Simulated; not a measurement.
# Ti2Au2Zr2, a composed functional: a self-consistent calculation at fixed positions

Program: an electronic-structure code (development build), plane waves with its own PAW datasets. The cell is a known structure type with other elements put in, then strained and with its atoms displaced. It was generated, and needn't be a real material.

## Input

Lengths are in Å, energies in eV and positions fractional. Keys for the starting density, mixing and convergence are left out.

```yaml
crystal:
  lattice:
    - [2.342884, 3.874972, -0.031705]
    - [-2.325167, 3.864743, -0.035481]
    - [0.00488, -0.050136, 5.955355]
  atoms:
    - { symbol: Ti, position: [0.98442, 0.038123, 0.009673] }
    - { symbol: Ti, position: [0.069309, 0.968665, 0.509166] }
    - { symbol: Au, position: [0.332348, 0.355434, 0.25038] }
    - { symbol: Au, position: [0.684612, 0.642473, 0.735604] }
    - { symbol: Zr, position: [0.63957, 0.682513, 0.27374] }
    - { symbol: Zr, position: [0.299657, 0.339518, 0.749684] }
kpoints:
  mp_grid: { grid: [5, 5, 3], shift: [0.5, 0.0, 0.0] }
magnetization:
  spin_polarized: false
scf:
  occupations: { method: fermi_dirac }
  lower_state_search: "off"
hamiltonian:
  pseudopotentials: { kind: paw }
  xc: { exchange: rpbe, correlation: lda }
basis:
  ecutwfc: 420
```

## Result

- Free energy: -40036.6930 eV per cell, -6672.7822 eV per atom (its zero depends on the PAW datasets)
- Energy extrapolated to zero smearing: -40036.5347 eV per cell
- Valence electrons: 86
- k-points at the start of the run: 38
- Spin: not polarised

Electrons near each atom are the smooth valence density's integral over a sphere (radii in Å: Ti 1.40, Au 1.40, Zr 1.40). The spheres may overlap, only waves up to 11 Å⁻¹ are summed, and the values aren't ionic charges.

| Atom | Electrons |
|---|---|
| Ti 1 | 10.86 |
| Ti 2 | 11.02 |
| Au 3 | 18.26 |
| Au 4 | 18.28 |
| Zr 5 | 10.39 |
| Zr 6 | 10.39 |

Long-wave Fourier components of the smooth valence density, as its integral over the cell times exp(-iG·r), in electrons:

| h k l | d, Å | Re | Im |
|---|---|---|---|
| 0 0 1 | 5.955 | -3.05 | 0.01 |
| 1 0 0 | 4.005 | -3.38 | -3.71 |
| 0 1 0 | 3.989 | -7.86 | 0.03 |
| 1 1 0 | 3.869 | -3.08 | -3.80 |
| 1 0 -1 | 3.335 | 12.9 | -1.02 |
| 0 1 -1 | 3.330 | 9.55 | -4.27 |
| 1 0 1 | 3.312 | -9.24 | 5.71 |
| 0 1 1 | 3.299 | -7.40 | -6.16 |
| 1 1 -1 | 3.270 | -10.8 | 5.08 |
| 1 1 1 | 3.220 | 12.9 | 0.15 |
| 0 0 2 | 2.977 | -20.4 | -2.03 |
| 1 0 -2 | 2.398 | 23.0 | 0.26 |
| 0 1 -2 | 2.398 | 26.8 | 0.73 |
| 1 0 2 | 2.381 | 23.5 | -2.79 |

This state isn't known to be the ground state.
